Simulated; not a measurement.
# Er3In3Rh3, r2SCAN: a self-consistent calculation at fixed positions

Program: an electronic-structure code (development build), plane waves with its own PAW datasets. The cell is strained, with displaced atoms. It was generated, and needn't be a real material.

## Input

Lengths are in Å, energies in eV and positions fractional. Keys for the starting density, mixing and convergence are left out.

```yaml
crystal:
  lattice:
    - [7.500756, 0.016188, -0.013327]
    - [-3.736358, 6.492414, 0.003868]
    - [-0.006856, -0.001661, 3.849957]
  atoms:
    - { symbol: Er, position: [0.580481, 0.007873, 0.56058] }
    - { symbol: Er, position: [0.45028, 0.433409, 0.473874] }
    - { symbol: Er, position: [0.018606, 0.614547, 0.488671] }
    - { symbol: In, position: [0.239781, 0.008483, 0.931587] }
    - { symbol: In, position: [0.769382, 0.714898, 0.995413] }
    - { symbol: In, position: [0.018018, 0.310211, 0.996215] }
    - { symbol: Rh, position: [0.35098, 0.684309, 0.943512] }
    - { symbol: Rh, position: [0.645616, 0.303786, 0.012747] }
    - { symbol: Rh, position: [0.024951, 0.042705, 0.494169] }
kpoints:
  mp_grid: { grid: [3, 3, 5], shift: [0.5, 0.0, 0.0] }
magnetization:
  spin_polarized: false
scf:
  occupations: { method: gaussian, width: 0.0977 }
  lower_state_search: standard
hamiltonian:
  pseudopotentials: { kind: paw }
  xc: r2scan
basis:
  ecutwfc: 500
```

## Result

- Free energy: -72375.8834 eV per cell, -8041.7648 eV per atom (its zero depends on the PAW datasets)
- Energy extrapolated to zero smearing: -72375.7197 eV per cell
- Valence electrons: 156
- k-points at the start of the run: 23
- Spin: not polarised

Electrons near each atom are the smooth valence density's integral over a sphere (radii in Å: Er 1.40, In 1.40, Rh 1.40). The spheres may overlap, only waves up to 11 Å⁻¹ are summed, and the values aren't ionic charges.

| Atom | Electrons |
|---|---|
| Er 1 | 20.11 |
| Er 2 | 20.06 |
| Er 3 | 20.07 |
| In 4 | 11.76 |
| In 5 | 11.63 |
| In 6 | 11.64 |
| Rh 7 | 16.36 |
| Rh 8 | 16.43 |
| Rh 9 | 16.36 |

Long-wave Fourier components of the smooth valence density, as its integral over the cell times exp(-iG·r), in electrons:

| h k l | d, Å | Re | Im |
|---|---|---|---|
| 1 0 0 | 6.509 | -6.35 | -2.77 |
| 0 1 0 | 6.500 | -4.96 | -0.56 |
| 1 -1 0 | 6.485 | -6.10 | -6.59 |
| 0 0 1 | 3.850 | -10.0 | 9.59 |
| 1 1 0 | 3.759 | 9.97 | 10.1 |
| 2 -1 0 | 3.750 | 10.3 | -10.2 |
| 1 -2 0 | 3.745 | 0.78 | 11.9 |
| 1 0 -1 | 3.319 | -7.25 | 7.08 |
| 1 -1 -1 | 3.314 | -2.22 | 8.34 |
| 0 1 -1 | 3.314 | -1.10 | -11.6 |
| 0 1 1 | 3.311 | -10.3 | 9.31 |
| 1 0 1 | 3.309 | -0.22 | -3.97 |
| 1 -1 1 | 3.307 | -10.9 | -7.92 |
| 2 0 0 | 3.255 | 31.9 | -12.2 |

This state isn't known to be the ground state.
